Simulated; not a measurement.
# H4Hf2, PBE: a self-consistent calculation at fixed positions

Program: an electronic-structure code (development build), plane waves with its own PAW datasets. The cell is strained, with displaced atoms. It was generated, and needn't be a real material.

## Input

Lengths are in Å, energies in eV and positions fractional. Keys for the starting density, mixing and convergence are left out.

```yaml
crystal:
  lattice:
    - [-0.001162, 3.542829, 4.438036]
    - [1.770862, -1.771495, 2.218618]
    - [1.771643, 1.771304, -2.219393]
  atoms:
    - { symbol: H, position: [0.380671, 0.84602, 0.099315] }
    - { symbol: H, position: [0.879949, 0.371206, 0.641729] }
    - { symbol: H, position: [0.134516, 0.66924, 0.392971] }
    - { symbol: H, position: [0.618908, 0.107822, 0.835236] }
    - { symbol: Hf, position: [0.017416, 0.005968, 0.027954] }
    - { symbol: Hf, position: [0.49869, 0.498943, 0.483224] }
kpoints:
  mp_grid: { grid: [3, 6, 6], shift: [0.0, 0.0, 0.0] }
magnetization:
  spin_polarized: false
scf:
  occupations: { method: fermi_dirac }
  lower_state_search: "off"
hamiltonian:
  pseudopotentials: { kind: paw }
  xc: pbe
basis:
  ecutwfc: 420
```

## Result

- Free energy: -31508.8198 eV per cell, -5251.4700 eV per atom (its zero depends on the PAW datasets)
- Energy extrapolated to zero smearing: -31508.7935 eV per cell
- Valence electrons: 56
- k-points at the start of the run: 56
- Spin: not polarised

Electrons near each atom are the smooth valence density's integral over a sphere (radii in Å: H 0.66, Hf 1.40). The spheres may overlap, only waves up to 11 Å⁻¹ are summed, and the values aren't ionic charges.

| Atom | Electrons |
|---|---|
| H 1 | 0.73 |
| H 2 | 0.71 |
| H 3 | 0.74 |
| H 4 | 0.71 |
| Hf 5 | 24.04 |
| Hf 6 | 24.06 |

Long-wave Fourier components of the smooth valence density, as its integral over the cell times exp(-iG·r), in electrons:

| h k l | d, Å | Re | Im |
|---|---|---|---|
| 1 0 0 | 5.538 | -0.20 | -2.73 |
| 0 0 1 | 2.984 | -0.24 | -4.56 |
| 0 1 0 | 2.984 | 0.11 | -0.51 |
| 1 0 -1 | 2.769 | 32.7 | -0.50 |
| 2 0 0 | 2.769 | 32.4 | -3.29 |
| 0 1 -1 | 2.769 | 32.2 | 0.66 |
| 1 1 0 | 2.768 | 32.8 | -2.20 |
| 1 1 -1 | 2.730 | -0.04 | 1.95 |
| 1 -1 0 | 2.505 | 28.1 | -1.00 |
| 1 0 1 | 2.505 | 27.4 | -2.63 |
| 1 -1 1 | 2.282 | -0.37 | -4.97 |
| 2 1 -1 | 2.219 | 25.0 | -2.04 |
| 2 0 -1 | 2.163 | 0.08 | 0.72 |
| 2 1 0 | 2.162 | -0.28 | -3.96 |

This state isn't known to be the ground state.
